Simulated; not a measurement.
# Cs4F8O2Te2, a composed functional: a self-consistent calculation at fixed positions

Program: an electronic-structure code (development build), plane waves with its own PAW datasets. The cell is strained, with displaced atoms. It was generated, and needn't be a real material.

## Input

Lengths are in Å, energies in eV and positions fractional. Keys for the starting density, mixing and convergence are left out.

```yaml
crystal:
  lattice:
    - [6.590429, -0.000118, -0.000141]
    - [3.295344, -7.205502, -0.000538]
    - [0.000151, -0.000458, -7.05762]
  atoms:
    - { symbol: Cs, position: [0.538346, 0.893181, 0.74776] }
    - { symbol: Cs, position: [0.423145, 0.142514, 0.258408] }
    - { symbol: F, position: [0.127897, 0.228674, 0.954122] }
    - { symbol: F, position: [0.882036, 0.788082, 0.412357] }
    - { symbol: F, position: [0.322089, 0.766075, 0.03588] }
    - { symbol: F, position: [0.674529, 0.212238, 0.540758] }
    - { symbol: F, position: [0.902404, 0.767922, 0.041207] }
    - { symbol: F, position: [0.108636, 0.234899, 0.570729] }
    - { symbol: F, position: [0.68044, 0.210006, 0.944441] }
    - { symbol: F, position: [0.32453, 0.791696, 0.463375] }
    - { symbol: Cs, position: [0.2259, 0.535111, 0.744701] }
    - { symbol: Cs, position: [0.755862, 0.480754, 0.261611] }
    - { symbol: O, position: [0.772601, 0.435996, 0.745053] }
    - { symbol: O, position: [0.226995, 0.53014, 0.259838] }
    - { symbol: Te, position: [0.891716, 0.222556, 0.753649] }
    - { symbol: Te, position: [0.093451, 0.790021, 0.23854] }
kpoints:
  mp_grid: { grid: [3, 3, 3], shift: [0.0, 0.5, 0.0] }
magnetization:
  spin_polarized: false
scf:
  occupations: { method: fermi_dirac, width: 0.0297 }
  lower_state_search: "off"
hamiltonian:
  pseudopotentials: { kind: paw }
  xc: { exchange: r2scan, correlation: pbesol }
basis:
  ecutwfc: 500
```

## Result

- Free energy: -44431.1814 eV per cell, -2776.9488 eV per atom (its zero depends on the PAW datasets)
- Energy extrapolated to zero smearing: -44431.1814 eV per cell
- Valence electrons: 136
- k-points at the start of the run: 14
- Spin: not polarised

Electrons near each atom are the smooth valence density's integral over a sphere (radii in Å: Cs 1.40, F 0.96, O 0.95, Te 1.40). The spheres may overlap, only waves up to 11 Å⁻¹ are summed, and the values aren't ionic charges.

| Atom | Electrons |
|---|---|
| Cs 1 | 6.71 |
| Cs 2 | 6.72 |
| F 3 | 6.76 |
| F 4 | 6.84 |
| F 5 | 6.78 |
| F 6 | 6.76 |
| F 7 | 6.80 |
| F 8 | 6.81 |
| F 9 | 6.80 |
| F 10 | 6.74 |
| Cs 11 | 6.70 |
| Cs 12 | 6.70 |
| O 13 | 6.18 |
| O 14 | 5.72 |
| Te 15 | 15.74 |
| Te 16 | 14.73 |

Long-wave Fourier components of the smooth valence density, as its integral over the cell times exp(-iG·r), in electrons:

| h k l | d, Å | Re | Im |
|---|---|---|---|
| 0 1 0 | 7.205 | 0.42 | -1.96 |
| 0 0 1 | 7.058 | 0.50 | 0.60 |
| 1 1 0 | 5.994 | 17.5 | 1.74 |
| 1 0 0 | 5.993 | 20.5 | -1.23 |
| 0 1 1 | 5.042 | 33.5 | 2.06 |
| 0 1 -1 | 5.042 | -33.9 | 1.29 |
| 1 1 1 | 4.569 | 24.9 | 3.28 |
| 1 0 -1 | 4.568 | 20.3 | -0.03 |
| 1 0 1 | 4.568 | -15.5 | -2.46 |
| 1 1 -1 | 4.568 | -23.5 | 0.01 |
| 1 2 0 | 3.882 | -23.7 | 2.96 |
| 1 -1 0 | 3.882 | -24.5 | -0.51 |
| 0 2 0 | 3.603 | -46.9 | 2.34 |
| 0 0 2 | 3.529 | -9.35 | 1.88 |

This state isn't known to be the ground state.
